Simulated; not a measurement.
# Sb2PrNi2, PBE: a self-consistent calculation at fixed positions

Program: an electronic-structure code (development build), plane waves with its own PAW datasets. The cell matches entry 1538982 of the Crystallography Open Database, at 0.977 times its volume per atom.

## Input

Lengths are in Å, energies in eV and positions fractional. Keys for the starting density, mixing and convergence are left out.

```yaml
crystal:
  lattice:
    - [-2.16657377, 2.16657377, 4.91361269]
    - [2.16657377, -2.16657377, 4.91361269]
    - [2.16657377, 2.16657377, -4.91361269]
  atoms:
    - { symbol: Sb, position: [0.375, 0.375, 0.0] }
    - { symbol: Sb, position: [0.625, 0.625, 0.0] }
    - { symbol: Pr, position: [0.0, 0.0, 0.0] }
    - { symbol: Ni, position: [0.75, 0.25, 0.5] }
    - { symbol: Ni, position: [0.25, 0.75, 0.5] }
kpoints:
  mp_grid: { grid: [5, 5, 6], shift: [0.5, 0.5, 0.0] }
magnetization:
  spin_polarized: true
scf:
  occupations: { method: gaussian, width: 0.0337 }
hamiltonian:
  pseudopotentials: { kind: paw }
  xc: pbe
basis:
  ecutwfc: 420
```

## Result

- Free energy: -31584.8879 eV per cell, -6316.9776 eV per atom (its zero depends on the PAW datasets)
- Energy extrapolated to zero smearing: -31584.8858 eV per cell
- Valence electrons: 79
- k-points at the start of the run: 76 (the crystal's symmetry wasn't imposed)
- Spin: collinear
- Total spin moment of the cell: about 2.1 μB

Electrons near each atom are the smooth valence density's integral over a sphere (radii in Å: Sb 1.40, Pr 1.40, Ni 1.38). The spheres may overlap, only waves up to 11 Å⁻¹ are summed, and the values aren't ionic charges. The spin moments are the program's own, from other spheres that don't overlap.

| Atom | Electrons | Spin moment, μB |
|---|---|---|
| Sb 1 | 13.60 | -0.01 |
| Sb 2 | 13.60 | -0.01 |
| Pr 3 | 10.53 | 2.13 |
| Ni 4 | 17.89 | -0.05 |
| Ni 5 | 17.89 | -0.05 |

Long-wave Fourier components of the smooth valence density, as the integral over the cell of the density times exp(-iG·r), in electrons:

| h k l | d, Å | Re | Im |
|---|---|---|---|
| 1 1 -1 | 4.914 | -23.0 | 0.00 |
| 0 1 0 | 3.965 | -7.49 | 0.00 |
| 0 1 -1 | 3.965 | -7.49 | 0.00 |
| 1 0 0 | 3.965 | -7.49 | 0.00 |
| 1 0 -1 | 3.965 | -7.49 | 0.00 |
| 0 0 1 | 3.064 | -3.80 | 0.00 |
| 1 -1 0 | 3.064 | -3.80 | 0.00 |
| 2 1 -2 | 2.613 | 15.6 | 0.00 |
| 1 2 -2 | 2.613 | 15.6 | 0.00 |
| 1 2 -1 | 2.613 | 15.6 | 0.00 |
| 2 1 -1 | 2.613 | 15.6 | 0.00 |
| 2 0 -1 | 2.600 | 29.8 | 0.00 |
| 0 2 -1 | 2.600 | 29.8 | 0.00 |
| 1 1 0 | 2.600 | 29.8 | 0.00 |

This state isn't known to be the ground state. An open f shell has many self-consistent states, and a run often ends in a higher one.
